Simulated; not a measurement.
# V3Pd, a composed functional: a self-consistent calculation at fixed positions

Program: an electronic-structure code (development build), plane waves with its own PAW datasets. The cell is a known structure type with other elements put in, then strained and with its atoms displaced. It was generated, and needn't be a real material.

## Input

Lengths are in Å, energies in eV and positions fractional. Keys for the starting density, mixing and convergence are left out.

```yaml
crystal:
  lattice:
    - [3.993735, -0.009205, 0.039967]
    - [-0.009205, 3.894088, 0.072034]
    - [0.039967, 0.072034, 3.882849]
  atoms:
    - { symbol: V, position: [0.982085, 0.445263, 0.480295] }
    - { symbol: V, position: [0.497796, 0.000244, 0.489719] }
    - { symbol: V, position: [0.490204, 0.493996, 0.006806] }
    - { symbol: Pd, position: [0.990162, 0.990628, 0.010584] }
kpoints:
  mp_grid: { grid: [5, 5, 5], shift: [0.0, 0.5, 0.0] }
magnetization:
  spin_polarized: false
scf:
  occupations: { method: gaussian, width: 0.0631 }
  lower_state_search: "off"
hamiltonian:
  pseudopotentials: { kind: paw }
  xc: { exchange: r2scan, correlation: pbe }
basis:
  ecutwfc: 500
```

## Result

- Free energy: -15734.6450 eV per cell, -3933.6613 eV per atom (its zero depends on the PAW datasets)
- Energy extrapolated to zero smearing: -15734.6384 eV per cell
- Valence electrons: 57
- k-points at the start of the run: 63
- Spin: not polarised

Electrons near each atom are the smooth valence density's integral over a sphere (radii in Å: V 1.40, Pd 1.40). The spheres may overlap, only waves up to 11 Å⁻¹ are summed, and the values aren't ionic charges.

| Atom | Electrons |
|---|---|
| V 1 | 12.18 |
| V 2 | 12.17 |
| V 3 | 12.14 |
| Pd 4 | 17.53 |

Long-wave Fourier components of the smooth valence density, as the integral over the cell of the density times exp(-iG·r), in electrons:

| h k l | d, Å | Re | Im |
|---|---|---|---|
| 1 0 0 | 3.993 | 3.94 | 1.24 |
| 0 1 0 | 3.892 | 4.53 | -2.91 |
| 0 0 1 | 3.880 | 4.02 | -3.20 |
| 1 0 1 | 2.812 | 3.38 | -1.43 |
| 0 1 1 | 2.800 | 2.31 | 3.07 |
| 1 -1 0 | 2.794 | 3.37 | 1.88 |
| 1 1 0 | 2.780 | 3.83 | -1.44 |
| 1 0 -1 | 2.755 | 3.09 | 0.25 |
| 0 1 -1 | 2.698 | 2.83 | 2.90 |
| 1 1 1 | 2.305 | 27.5 | 4.95 |
| 1 -1 -1 | 2.281 | 27.9 | -1.52 |
| 1 -1 1 | 2.254 | 27.8 | -0.84 |
| 1 1 -1 | 2.217 | 26.8 | 4.19 |
| 2 0 0 | 1.996 | 24.0 | 2.98 |

This state isn't known to be the ground state.
